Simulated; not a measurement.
# EuBi2Ir2As, PBE: a self-consistent calculation at fixed positions

Program: an electronic-structure code (development build), plane waves with its own PAW datasets. The cell is a crystal's, with a point defect. It was generated, and needn't be a real material.

## Input

Lengths are in Å, energies in eV and positions fractional. Keys for the starting density, mixing and convergence are left out.

```yaml
crystal:
  lattice:
    - [4.886805, -0.029685, -0.033505]
    - [-2.46911, 4.159893, 0.016855]
    - [-0.055026, 0.000195, 8.413394]
  atoms:
    - { symbol: Eu, position: [0.006795, 0.004584, 0.999992] }
    - { symbol: Bi, position: [0.661383, 0.332467, 0.246611] }
    - { symbol: Bi, position: [0.333338, 0.672287, 0.745708] }
    - { symbol: Ir, position: [0.673245, 0.329287, 0.623464] }
    - { symbol: Ir, position: [0.331504, 0.665153, 0.369783] }
    - { symbol: As, position: [0.004082, 0.926932, 0.48948] }
kpoints:
  mp_grid: { grid: [4, 4, 2], shift: [0.5, 0.5, 0.5] }
magnetization:
  spin_polarized: false
scf:
  occupations: { method: fermi_dirac }
  lower_state_search: "off"
hamiltonian:
  pseudopotentials: { kind: paw }
  xc: pbe
basis:
  ecutwfc: 420
```

## Result

- Free energy: -62278.2945 eV per cell, -10379.7158 eV per atom (its zero depends on the PAW datasets)
- Energy extrapolated to zero smearing: -62277.7655 eV per cell
- Valence electrons: 96
- k-points at the start of the run: 16
- Spin: not polarised

Electrons near each atom are the smooth valence density's integral over a sphere (radii in Å: Eu 1.40, Bi 1.40, Ir 1.40, As 1.40). The spheres may overlap, only waves up to 11 Å⁻¹ are summed, and the values aren't ionic charges.

| Atom | Electrons |
|---|---|
| Eu 1 | 14.65 |
| Bi 2 | 12.81 |
| Bi 3 | 12.80 |
| Ir 4 | 15.62 |
| Ir 5 | 15.62 |
| As 6 | 13.74 |

Long-wave Fourier components of the smooth valence density, as its integral over the cell times exp(-iG·r), in electrons:

| h k l | d, Å | Re | Im |
|---|---|---|---|
| 0 0 1 | 8.413 | -20.8 | -1.40 |
| 1 -1 0 | 4.232 | -1.47 | -5.60 |
| 0 0 2 | 4.206 | 2.29 | 0.52 |
| 1 0 0 | 4.187 | 1.04 | -0.82 |
| 0 1 0 | 4.145 | 0.08 | 4.81 |
| 1 -1 -1 | 3.798 | 12.8 | 6.21 |
| 1 0 -1 | 3.766 | 6.53 | -0.16 |
| 1 -1 1 | 3.763 | 7.74 | 3.28 |
| 1 0 1 | 3.731 | 9.37 | -0.33 |
| 0 1 -1 | 3.718 | 11.0 | -5.25 |
| 0 1 1 | 3.718 | 7.69 | -5.27 |
| 1 -1 -2 | 3.001 | 42.7 | -7.27 |
| 1 0 -2 | 2.985 | 10.4 | -1.25 |
| 1 -1 2 | 2.966 | 10.3 | -3.14 |

This state isn't known to be the ground state.
